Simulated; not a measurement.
# HfSi2, PBE: a self-consistent calculation at fixed positions

Program: an electronic-structure code (development build), plane waves with its own PAW datasets. The cell is a known structure type with other elements put in, at an estimated volume. It was generated, and needn't be a real material.

## Input

Lengths are in Å, energies in eV and positions fractional. Keys for the starting density, mixing and convergence are left out.

```yaml
crystal:
  lattice:
    - [3.679026, 0.0, 0.0]
    - [-1.839513, 3.18613, 0.0]
    - [0.0, 0.0, 4.077391]
  atoms:
    - { symbol: Hf, position: [0.0, 0.0, 0.0] }
    - { symbol: Si, position: [0.3333, 0.6667, 0.5] }
    - { symbol: Si, position: [0.6666, 0.3333, 0.5] }
kpoints:
  mp_grid: { grid: [6, 6, 5], shift: [0.0, 0.0, 0.5] }
magnetization:
  spin_polarized: false
scf:
  occupations: { method: methfessel_paxton, width: 0.272 }
  lower_state_search: "off"
hamiltonian:
  pseudopotentials: { kind: paw }
  xc: pbe
basis:
  ecutwfc: 420
```

## Result

- Free energy: -16992.3606 eV per cell, -5664.1202 eV per atom (its zero depends on the PAW datasets)
- Energy extrapolated to zero smearing: -16992.3617 eV per cell
- Valence electrons: 34
- k-points at the start of the run: 39
- Spin: not polarised

Electrons near each atom are the smooth valence density's integral over a sphere (radii in Å: Hf 1.40, Si 1.40). The spheres may overlap, only waves up to 11 Å⁻¹ are summed, and the values aren't ionic charges.

| Atom | Electrons |
|---|---|
| Hf 1 | 23.94 |
| Si 2 | 4.25 |
| Si 3 | 4.25 |

Long-wave Fourier components of the smooth valence density, as its integral over the cell times exp(-iG·r), in electrons:

| h k l | d, Å | Re | Im |
|---|---|---|---|
| 0 0 1 | 4.077 | 16.3 | 0.00 |
| 0 1 0 | 3.186 | 16.7 | 0.00 |
| 1 0 0 | 3.186 | 16.7 | 0.00 |
| 1 -1 0 | 3.186 | 16.7 | 0.00 |
| 0 1 1 | 2.510 | 15.7 | 0.00 |
| 0 1 -1 | 2.510 | 15.7 | 0.00 |
| 1 0 1 | 2.510 | 15.7 | 0.00 |
| 1 0 -1 | 2.510 | 15.7 | 0.00 |
| 1 -1 1 | 2.510 | 15.7 | 0.00 |
| 1 -1 -1 | 2.510 | 15.7 | 0.00 |
| 0 0 2 | 2.039 | 12.6 | 0.00 |
| 1 1 0 | 1.839 | 10.7 | 0.00 |
| 1 -2 0 | 1.839 | 10.7 | 0.00 |
| 2 -1 0 | 1.839 | 10.7 | 0.00 |

This state isn't known to be the ground state.
